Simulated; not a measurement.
# ZrCs2Cl6I, PBE: a self-consistent calculation at fixed positions

Program: an electronic-structure code (development build), plane waves with its own PAW datasets. The cell is a crystal's, with a point defect. It was generated, and needn't be a real material.

## Input

Lengths are in Å, energies in eV and positions fractional. Keys for the starting density, mixing and convergence are left out.

```yaml
crystal:
  lattice:
    - [-0.00031, 5.42635, 5.425243]
    - [5.425543, -0.000273, 5.425205]
    - [5.425277, 5.426045, -6.0e-06]
  atoms:
    - { symbol: Zr, position: [0.994933, 0.000323, 0.004146] }
    - { symbol: Cs, position: [0.251048, 0.223752, 0.259947] }
    - { symbol: Cs, position: [0.724809, 0.755612, 0.768796] }
    - { symbol: Cl, position: [0.800967, 0.233635, 0.191034] }
    - { symbol: Cl, position: [0.243367, 0.769017, 0.237595] }
    - { symbol: Cl, position: [0.254694, 0.747025, 0.781816] }
    - { symbol: Cl, position: [0.743753, 0.224773, 0.806245] }
    - { symbol: Cl, position: [0.264714, 0.208431, 0.78777] }
    - { symbol: Cl, position: [0.79481, 0.726454, 0.229643] }
    - { symbol: I, position: [0.4945, 0.51117, 0.60821] }
kpoints:
  mp_grid: { grid: [3, 3, 3], shift: [0.0, 0.0, 0.0] }
magnetization:
  spin_polarized: false
scf:
  occupations: { method: fermi_dirac }
  lower_state_search: "off"
hamiltonian:
  pseudopotentials: { kind: paw }
  xc: pbe
total_charge: 1
basis:
  ecutwfc: 420
```

## Result

- Free energy: -29532.7413 eV per cell, -2953.2741 eV per atom (its zero depends on the PAW datasets)
- Energy extrapolated to zero smearing: -29532.6976 eV per cell
- Valence electrons: 88
- k-points at the start of the run: 14
- Spin: not polarised

Electrons near each atom are the smooth valence density's integral over a sphere (radii in Å: Zr 1.40, Cs 1.40, Cl 1.28, I 1.40). The spheres may overlap, only waves up to 11 Å⁻¹ are summed, and the values aren't ionic charges.

| Atom | Electrons |
|---|---|
| Zr 1 | 9.94 |
| Cs 2 | 6.66 |
| Cs 3 | 6.66 |
| Cl 4 | 6.27 |
| Cl 5 | 6.18 |
| Cl 6 | 6.35 |
| Cl 7 | 6.32 |
| Cl 8 | 6.20 |
| Cl 9 | 6.20 |
| I 10 | 15.14 |

Long-wave Fourier components of the smooth valence density, as its integral over the cell times exp(-iG·r), in electrons:

| h k l | d, Å | Re | Im |
|---|---|---|---|
| 1 0 0 | 6.265 | -3.25 | -0.88 |
| 0 1 0 | 6.265 | -0.80 | 1.36 |
| 0 0 1 | 6.265 | 6.78 | 8.57 |
| 1 1 1 | 6.265 | 0.74 | 9.28 |
| 1 0 1 | 5.426 | 19.2 | -10.9 |
| 0 1 1 | 5.426 | 19.3 | -10.8 |
| 1 1 0 | 5.425 | 22.0 | -2.77 |
| 1 -1 0 | 3.837 | 18.8 | 0.07 |
| 2 1 1 | 3.837 | 16.0 | -5.53 |
| 0 1 -1 | 3.837 | 17.4 | 4.46 |
| 1 1 2 | 3.837 | 10.3 | -11.7 |
| 1 0 -1 | 3.836 | 17.1 | 14.8 |
| 1 2 1 | 3.836 | 15.5 | -9.95 |
| 2 0 1 | 3.272 | -3.22 | 6.63 |

This state isn't known to be the ground state.
